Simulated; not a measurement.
# BaMg2Li2Si2, a composed functional: a self-consistent calculation at fixed positions

Program: an electronic-structure code (development build), plane waves with its own PAW datasets. The cell is strained, with displaced atoms. It was generated, and needn't be a real material.

## Input

Lengths are in Å, energies in eV and positions fractional. Keys for the starting density, mixing and convergence are left out.

```yaml
crystal:
  lattice:
    - [2.419527, 3.902196, 0.013115]
    - [-2.273628, 3.817962, 0.019727]
    - [-2.334803, 1.28054, 8.503427]
  atoms:
    - { symbol: Ba, position: [0.000622, 0.994334, 0.998665] }
    - { symbol: Mg, position: [0.880448, 0.259333, 0.585451] }
    - { symbol: Mg, position: [0.145895, 0.694067, 0.413923] }
    - { symbol: Li, position: [0.428139, 0.116523, 0.298571] }
    - { symbol: Li, position: [0.576922, 0.858856, 0.718187] }
    - { symbol: Si, position: [0.737594, 0.506438, 0.270028] }
    - { symbol: Si, position: [0.270467, 0.47358, 0.727117] }
kpoints:
  mp_grid: { grid: [5, 5, 2], shift: [0.0, 0.5, 0.0] }
magnetization:
  spin_polarized: false
scf:
  occupations: { method: gaussian, width: 0.0191 }
  lower_state_search: "off"
hamiltonian:
  pseudopotentials: { kind: paw }
  xc: { exchange: pbe, correlation: vwn5 }
basis:
  ecutwfc: 420
```

## Result

- Free energy: -11603.8855 eV per cell, -1657.6979 eV per atom (its zero depends on the PAW datasets)
- Energy extrapolated to zero smearing: -11603.8852 eV per cell
- Valence electrons: 44
- k-points at the start of the run: 26
- Spin: not polarised

Electrons near each atom are the smooth valence density's integral over a sphere (radii in Å: Ba 1.40, Mg 1.40, Li 1.40, Si 1.40). The spheres may overlap, only waves up to 11 Å⁻¹ are summed, and the values aren't ionic charges.

| Atom | Electrons |
|---|---|
| Ba 1 | 7.39 |
| Mg 2 | 8.99 |
| Mg 3 | 9.00 |
| Li 4 | 2.80 |
| Li 5 | 2.81 |
| Si 6 | 3.29 |
| Si 7 | 3.30 |

Long-wave Fourier components of the smooth valence density, as its integral over the cell times exp(-iG·r), in electrons:

| h k l | d, Å | Re | Im |
|---|---|---|---|
| 0 0 1 | 8.494 | -10.0 | 0.10 |
| 0 0 2 | 4.247 | 4.73 | 0.46 |
| 1 0 0 | 4.025 | 11.7 | -0.84 |
| 0 1 1 | 3.902 | 13.0 | 1.78 |
| 1 0 -1 | 3.880 | 0.65 | 0.45 |
| 1 1 0 | 3.810 | 10.2 | 0.50 |
| 0 1 0 | 3.760 | 0.71 | -0.32 |
| 1 1 1 | 3.701 | 1.90 | -0.05 |
| 1 0 1 | 3.436 | -7.56 | 1.19 |
| 0 1 2 | 3.364 | -8.06 | -1.66 |
| 1 1 -1 | 3.288 | -6.93 | -0.70 |
| 1 0 -2 | 3.180 | 2.12 | 0.50 |
| 0 1 -1 | 3.109 | 1.06 | -0.32 |
| 1 1 2 | 3.089 | 0.58 | -0.32 |

This state isn't known to be the ground state.
